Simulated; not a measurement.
# Bi4Sm2Au4Te2Na2, r2SCAN +U: a self-consistent calculation at fixed positions

Program: an electronic-structure code (development build), plane waves with its own PAW datasets. The cell is a stack of two films. It was generated, and needn't be a real material.

## Input

Lengths are in Å, energies in eV and positions fractional. Keys for the starting density, mixing and convergence are left out.

```yaml
crystal:
  lattice:
    - [8.994032, -0.216858, -0.056447]
    - [-0.109036, 4.663387, 0.00237]
    - [-0.058301, 0.004869, 9.222726]
  atoms:
    - { symbol: Bi, position: [0.173381, 0.290423, 0.399062] }
    - { symbol: Bi, position: [0.550933, 0.802004, 0.123122] }
    - { symbol: Sm, position: [0.161547, 0.746763, 0.129289] }
    - { symbol: Sm, position: [0.610675, 0.242948, 0.405739] }
    - { symbol: Bi, position: [0.864248, 0.770728, 0.391732] }
    - { symbol: Bi, position: [0.869057, 0.273175, 0.131417] }
    - { symbol: Au, position: [0.368489, 0.772505, 0.393255] }
    - { symbol: Au, position: [0.391694, 0.26871, 0.148363] }
    - { symbol: Te, position: [0.969437, 0.651732, 0.611244] }
    - { symbol: Te, position: [0.473065, 0.581018, 0.87583] }
    - { symbol: Au, position: [0.478573, 0.613407, 0.624154] }
    - { symbol: Au, position: [0.973845, 0.610798, 0.868654] }
    - { symbol: Na, position: [0.210061, 0.080997, 0.747584] }
    - { symbol: Na, position: [0.726461, 0.088624, 0.719978] }
kpoints:
  mp_grid: { grid: [2, 4, 2], shift: [0.5, 0.0, 0.0] }
magnetization:
  spin_polarized: false
scf:
  occupations: { method: fermi_dirac }
hamiltonian:
  pseudopotentials: { kind: paw }
  xc: r2scan
  hubbard:
    projectors: all-electron-ortho-atomic
    sites: [{ species: Sm, l: f, u_eff: 3.48 }]
basis:
  ecutwfc: 500
```

## Result

- Free energy: -135769.6239 eV per cell, -9697.8303 eV per atom (its zero depends on the PAW datasets)
- Energy extrapolated to zero smearing: -135769.4927 eV per cell
- Valence electrons: 218
- k-points at the start of the run: 8
- Spin: not polarised

Electrons near each atom are the smooth valence density's integral over a sphere (radii in Å: Bi 1.40, Sm 1.40, Au 1.40, Te 1.40, Na 1.40). The spheres may overlap, only waves up to 11 Å⁻¹ are summed, and the values aren't ionic charges.

| Atom | Electrons |
|---|---|
| Bi 1 | 12.85 |
| Bi 2 | 13.04 |
| Sm 3 | 13.78 |
| Sm 4 | 13.81 |
| Bi 5 | 13.23 |
| Bi 6 | 12.80 |
| Au 7 | 18.05 |
| Au 8 | 17.99 |
| Te 9 | 14.63 |
| Te 10 | 14.43 |
| Au 11 | 18.18 |
| Au 12 | 18.00 |
| Na 13 | 8.18 |
| Na 14 | 8.19 |

Eigenvalues of the Hubbard occupation matrices (for one spin):

- Sm 3 4f: 0.00 0.00 0.00 0.00 0.94 0.96 0.98
- Sm 4 4f: 0.00 0.00 0.00 0.01 0.94 0.98 0.99

Long-wave Fourier components of the smooth valence density, as its integral over the cell times exp(-iG·r), in electrons:

| h k l | d, Å | Re | Im |
|---|---|---|---|
| 0 0 1 | 9.222 | -11.2 | -18.4 |
| 1 0 0 | 8.986 | -17.1 | -13.9 |
| 1 0 -1 | 6.477 | 15.3 | -14.6 |
| 1 0 1 | 6.396 | -7.37 | 9.70 |
| 0 1 0 | 4.659 | -27.3 | 28.4 |
| 0 0 2 | 4.611 | -5.64 | -4.13 |
| 2 0 0 | 4.493 | 37.2 | 26.0 |
| 1 -1 0 | 4.219 | -6.21 | -1.60 |
| 0 1 1 | 4.160 | -21.4 | -21.6 |
| 0 1 -1 | 4.158 | 13.5 | 9.76 |
| 1 0 -2 | 4.124 | -0.62 | -5.27 |
| 1 0 2 | 4.082 | -0.88 | 9.85 |
| 2 0 -1 | 4.059 | 3.62 | -20.1 |
| 1 1 0 | 4.058 | 3.96 | 8.22 |

This state isn't known to be the ground state.
